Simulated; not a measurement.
# Cs4Ge2Se6, a composed functional: a self-consistent calculation at fixed positions

Program: an electronic-structure code (development build), plane waves with its own PAW datasets. The cell is a known structure type with other elements put in, then strained and with its atoms displaced. It was generated, and needn't be a real material.

## Input

Lengths are in Å, energies in eV and positions fractional. Keys for the starting density, mixing and convergence are left out.

```yaml
crystal:
  lattice:
    - [0.071268, 7.273143, -0.046811]
    - [6.851321, -3.567194, -0.055628]
    - [1.335975, 3.702185, -8.205598]
  atoms:
    - { symbol: Cs, position: [0.876238, 0.569926, 0.813273] }
    - { symbol: Cs, position: [0.1254, 0.436264, 0.183352] }
    - { symbol: Cs, position: [0.291278, 0.20326, 0.637001] }
    - { symbol: Cs, position: [0.723736, 0.800673, 0.361652] }
    - { symbol: Ge, position: [0.440156, 0.062814, 0.183474] }
    - { symbol: Ge, position: [0.561483, 0.940832, 0.814569] }
    - { symbol: Se, position: [0.744972, 0.001427, 0.999467] }
    - { symbol: Se, position: [0.259917, 0.99641, 0.003602] }
    - { symbol: Se, position: [0.563273, 0.362218, 0.225854] }
    - { symbol: Se, position: [0.429734, 0.635769, 0.778533] }
    - { symbol: Se, position: [0.210477, 0.829099, 0.400875] }
    - { symbol: Se, position: [0.791691, 0.183171, 0.59379] }
kpoints:
  mp_grid: { grid: [3, 3, 3], shift: [0.0, 0.0, 0.5] }
magnetization:
  spin_polarized: false
scf:
  occupations: { method: cold, width: 0.073 }
  lower_state_search: "off"
hamiltonian:
  pseudopotentials: { kind: paw }
  xc: { exchange: r2scan, correlation: pbe }
basis:
  ecutwfc: 500
```

## Result

- Free energy: -64224.9132 eV per cell, -5352.0761 eV per atom (its zero depends on the PAW datasets)
- Energy extrapolated to zero smearing: -64224.9132 eV per cell
- Valence electrons: 160
- k-points at the start of the run: 14
- Spin: not polarised

Electrons near each atom are the smooth valence density's integral over a sphere (radii in Å: Cs 1.40, Ge 1.40, Se 1.40). The spheres may overlap, only waves up to 11 Å⁻¹ are summed, and the values aren't ionic charges.

| Atom | Electrons |
|---|---|
| Cs 1 | 6.71 |
| Cs 2 | 6.71 |
| Cs 3 | 6.71 |
| Cs 4 | 6.71 |
| Ge 5 | 13.45 |
| Ge 6 | 13.34 |
| Se 7 | 15.16 |
| Se 8 | 15.19 |
| Se 9 | 15.31 |
| Se 10 | 15.28 |
| Se 11 | 15.23 |
| Se 12 | 15.17 |

Long-wave Fourier components of the smooth valence density, as its integral over the cell times exp(-iG·r), in electrons:

| h k l | d, Å | Re | Im |
|---|---|---|---|
| 0 0 1 | 8.166 | 16.9 | -0.70 |
| 0 1 0 | 6.788 | 38.2 | -0.51 |
| 1 0 1 | 6.202 | -27.5 | -0.65 |
| 1 -1 0 | 6.070 | -26.6 | -1.10 |
| 1 0 0 | 5.826 | -36.8 | -0.41 |
| 1 -1 1 | 5.798 | -36.8 | 0.40 |
| 0 1 1 | 5.714 | 6.27 | 0.04 |
| 0 1 -1 | 4.836 | 27.0 | 2.01 |
| 1 0 2 | 4.363 | 39.3 | 0.90 |
| 1 -1 -1 | 4.283 | 39.3 | 1.51 |
| 0 0 2 | 4.083 | -12.5 | 0.14 |
| 1 -1 2 | 4.005 | -5.79 | 1.32 |
| 1 0 -1 | 3.987 | -3.74 | -0.53 |
| 1 1 1 | 3.903 | -12.4 | 0.63 |

This state isn't known to be the ground state.
